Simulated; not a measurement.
# Sn4Ce2Lu2, a composed functional: a self-consistent calculation at fixed positions

Program: an electronic-structure code (development build), plane waves with its own PAW datasets. The cell is disordered. It was generated, and needn't be a real material.

## Input

Lengths are in Å, energies in eV and positions fractional. Keys for the starting density, mixing and convergence are left out.

```yaml
crystal:
  lattice:
    - [6.789027, 0.411204, -1.713525]
    - [0.884215, 6.231127, 0.439346]
    - [0.191263, 1.910748, 5.507078]
  atoms:
    - { symbol: Sn, position: [0.244179, 0.594067, 0.11495] }
    - { symbol: Sn, position: [0.923989, 0.464111, 0.271274] }
    - { symbol: Ce, position: [0.605103, 0.223359, 0.130216] }
    - { symbol: Ce, position: [0.076425, 0.818504, 0.44827] }
    - { symbol: Sn, position: [0.839473, 0.927922, 0.89703] }
    - { symbol: Sn, position: [0.153223, 0.3116, 0.884833] }
    - { symbol: Lu, position: [0.659411, 0.609072, 0.5651] }
    - { symbol: Lu, position: [0.401493, 0.086129, 0.633783] }
kpoints:
  mp_grid: { grid: [3, 3, 4], shift: [0.5, 0.0, 0.0] }
magnetization:
  spin_polarized: false
scf:
  occupations: { method: fermi_dirac }
  lower_state_search: "off"
hamiltonian:
  pseudopotentials: { kind: paw }
  xc: { exchange: rpw86, correlation: vwn5 }
basis:
  ecutwfc: 420
```

## Result

- Free energy: -67695.0504 eV per cell, -8461.8813 eV per atom (its zero depends on the PAW datasets)
- Energy extrapolated to zero smearing: -67694.7594 eV per cell
- Valence electrons: 130
- k-points at the start of the run: 19
- Spin: not polarised

Electrons near each atom are the smooth valence density's integral over a sphere (radii in Å: Sn 1.40, Ce 1.40, Lu 1.40). The spheres may overlap, only waves up to 11 Å⁻¹ are summed, and the values aren't ionic charges.

| Atom | Electrons |
|---|---|
| Sn 1 | 12.55 |
| Sn 2 | 12.55 |
| Ce 3 | 9.49 |
| Ce 4 | 9.49 |
| Sn 5 | 12.48 |
| Sn 6 | 12.46 |
| Lu 7 | 22.85 |
| Lu 8 | 22.93 |

Long-wave Fourier components of the smooth valence density, as its integral over the cell times exp(-iG·r), in electrons:

| h k l | d, Å | Re | Im |
|---|---|---|---|
| 1 0 0 | 6.637 | -4.87 | 1.08 |
| 0 1 0 | 5.577 | -8.05 | 0.05 |
| 0 0 1 | 5.153 | -11.6 | 11.3 |
| 0 1 1 | 5.050 | 4.89 | 8.64 |
| 1 1 0 | 4.996 | -25.7 | 0.57 |
| 1 0 -1 | 4.754 | 16.7 | 7.60 |
| 1 -1 -1 | 4.063 | -11.5 | 10.3 |
| 1 1 1 | 3.976 | 20.1 | 11.4 |
| 1 -1 0 | 3.790 | 3.96 | -15.6 |
| 1 0 1 | 3.616 | 20.5 | -25.0 |
| 2 0 0 | 3.318 | -8.02 | -2.42 |
| 1 1 -1 | 3.293 | 2.69 | 48.4 |
| 2 1 0 | 3.272 | 21.2 | 17.1 |
| 2 0 -1 | 3.223 | -7.81 | 6.85 |

This state isn't known to be the ground state.
